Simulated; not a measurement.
# Y2K2Se4, r2SCAN: a self-consistent calculation at fixed positions

Program: an electronic-structure code (development build), plane waves with its own PAW datasets. The cell is a slab in vacuum. It was generated, and needn't be a real material.

## Input

Lengths are in Å, energies in eV and positions fractional. Keys for the starting density, mixing and convergence are left out.

```yaml
crystal:
  lattice:
    - [4.355012, 0.0, 0.0]
    - [-2.249015, -3.588941, 0.0]
    - [0.0, 0.0, 22.325344]
  atoms:
    - { symbol: "Y", position: [0.685848, 0.3287, 0.223006] }
    - { symbol: "Y", position: [0.978414, 0.094037, 0.559722] }
    - { symbol: K, position: [0.046482, 0.955451, 0.048715] }
    - { symbol: K, position: [0.362154, 0.729848, 0.387757] }
    - { symbol: Se, position: [0.014135, 0.035854, 0.289333] }
    - { symbol: Se, position: [0.303137, 0.794955, 0.62719] }
    - { symbol: Se, position: [0.354801, 0.64055, 0.151316] }
    - { symbol: Se, position: [0.659079, 0.425839, 0.491039] }
kpoints:
  mp_grid: { grid: [5, 5, 1], shift: [0.0, 0.0, 0.0] }
magnetization:
  spin_polarized: false
scf:
  occupations: { method: fermi_dirac }
  lower_state_search: "off"
hamiltonian:
  pseudopotentials: { kind: paw }
  xc: r2scan
basis:
  ecutwfc: 500
```

## Result

- Free energy: -32731.0873 eV per cell, -4091.3859 eV per atom (its zero depends on the PAW datasets)
- Energy extrapolated to zero smearing: -32731.0341 eV per cell
- Valence electrons: 104
- k-points at the start of the run: 13
- Spin: not polarised

Electrons near each atom are the smooth valence density's integral over a sphere (radii in Å: Y 1.40, K 1.40, Se 1.40). The spheres may overlap, only waves up to 11 Å⁻¹ are summed, and the values aren't ionic charges.

| Atom | Electrons |
|---|---|
| Y 1 | 8.72 |
| Y 2 | 8.74 |
| K 3 | 7.81 |
| K 4 | 7.84 |
| Se 5 | 15.17 |
| Se 6 | 15.03 |
| Se 7 | 15.13 |
| Se 8 | 15.13 |

Long-wave Fourier components of the smooth valence density, as its integral over the cell times exp(-iG·r), in electrons:

| h k l | d, Å | Re | Im |
|---|---|---|---|
| 0 0 1 | 22.325 | -28.2 | -32.8 |
| 0 0 2 | 11.163 | 2.26 | -28.1 |
| 0 0 3 | 7.442 | -7.85 | 17.9 |
| 0 0 4 | 5.581 | -1.14 | -6.72 |
| 0 0 5 | 4.465 | -2.21 | -6.74 |
| 1 -1 0 | 3.756 | 0.27 | 2.57 |
| 0 0 6 | 3.721 | 10.1 | 14.2 |
| 1 -1 1 | 3.704 | 11.2 | -4.48 |
| 1 -1 -1 | 3.704 | -0.40 | 19.2 |
| 1 0 0 | 3.690 | -0.38 | -11.7 |
| 1 0 1 | 3.641 | 5.96 | -8.42 |
| 1 0 -1 | 3.641 | 2.26 | -2.87 |
| 0 1 0 | 3.589 | 3.68 | 11.4 |
| 1 -1 2 | 3.560 | 9.73 | 0.33 |

This state isn't known to be the ground state.
